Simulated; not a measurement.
# Pd2F4, PBEsol with spin-orbit coupling: a self-consistent calculation at fixed positions

Program: an electronic-structure code (development build), plane waves with its own PAW datasets. The cell matches entry 2310524 of the Crystallography Open Database, at 0.983 times its volume per atom.

## Input

Lengths are in Å, energies in eV and positions fractional. Keys for the starting density, mixing and convergence are left out.

```yaml
crystal:
  lattice:
    - [4.927926, 0.0, 0.0]
    - [0.0, 4.927926, 0.0]
    - [0.0, 0.0, 3.369803]
  atoms:
    - { symbol: Pd, position: [0.0, 0.0, 0.0], spin: 1, spin_axis: [0.0, 0.0, 1.0] }
    - { symbol: Pd, position: [0.5, 0.5, 0.5], spin: 1, spin_axis: [0.0, 0.0, 1.0] }
    - { symbol: F, position: [0.31, 0.31, 0.0] }
    - { symbol: F, position: [0.19, 0.81, 0.5] }
    - { symbol: F, position: [0.69, 0.69, 0.0] }
    - { symbol: F, position: [0.81, 0.19, 0.5] }
kpoints:
  mp_grid: { grid: [4, 4, 5], shift: [0.0, 0.0, 0.0] }
magnetization:
  noncollinear: true
  spin_orbit: true
scf:
  occupations: { method: gaussian, width: 0.1885 }
hamiltonian:
  pseudopotentials: { kind: paw_fr }
  xc: pbesol
total_charge: 2
basis:
  ecutwfc: 420
```

## Result

- Free energy: -17027.7950 eV per cell, -2837.9658 eV per atom (its zero depends on the PAW datasets)
- Energy extrapolated to zero smearing: -17027.7664 eV per cell
- Valence electrons: 62
- k-points at the start of the run: 18
- Spin: spinor wavefunctions, with every site's spin moment under 0.01 μB

Electrons near each atom are the smooth valence density's integral over a sphere (radii in Å: Pd 1.40, F 0.96). The spheres may overlap, only waves up to 11 Å⁻¹ are summed, and the values aren't ionic charges.

| Atom | Electrons |
|---|---|
| Pd 1 | 16.59 |
| Pd 2 | 16.59 |
| F 3 | 6.51 |
| F 4 | 6.51 |
| F 5 | 6.51 |
| F 6 | 6.51 |

Long-wave Fourier components of the smooth valence density, as its integral over the cell times exp(-iG·r), in electrons:

| h k l | d, Å | Re | Im |
|---|---|---|---|
| 1 1 0 | 3.485 | 28.0 | 0.00 |
| 1 -1 0 | 3.485 | 28.0 | 0.00 |
| 0 1 1 | 2.782 | 13.8 | 0.00 |
| 0 1 -1 | 2.782 | 13.8 | 0.00 |
| 1 0 1 | 2.782 | 13.8 | 0.00 |
| 1 0 -1 | 2.782 | 13.8 | 0.00 |
| 0 2 0 | 2.464 | 5.48 | 0.00 |
| 2 0 0 | 2.464 | 5.48 | 0.00 |
| 1 1 1 | 2.422 | -16.0 | 0.00 |
| 1 1 -1 | 2.422 | -16.0 | 0.00 |
| 1 -1 1 | 2.422 | 16.0 | 0.00 |
| 1 -1 -1 | 2.422 | 16.0 | 0.00 |
| 1 2 0 | 2.204 | 10.9 | 0.00 |
| 1 -2 0 | 2.204 | -10.9 | 0.00 |

This state isn't known to be the ground state.
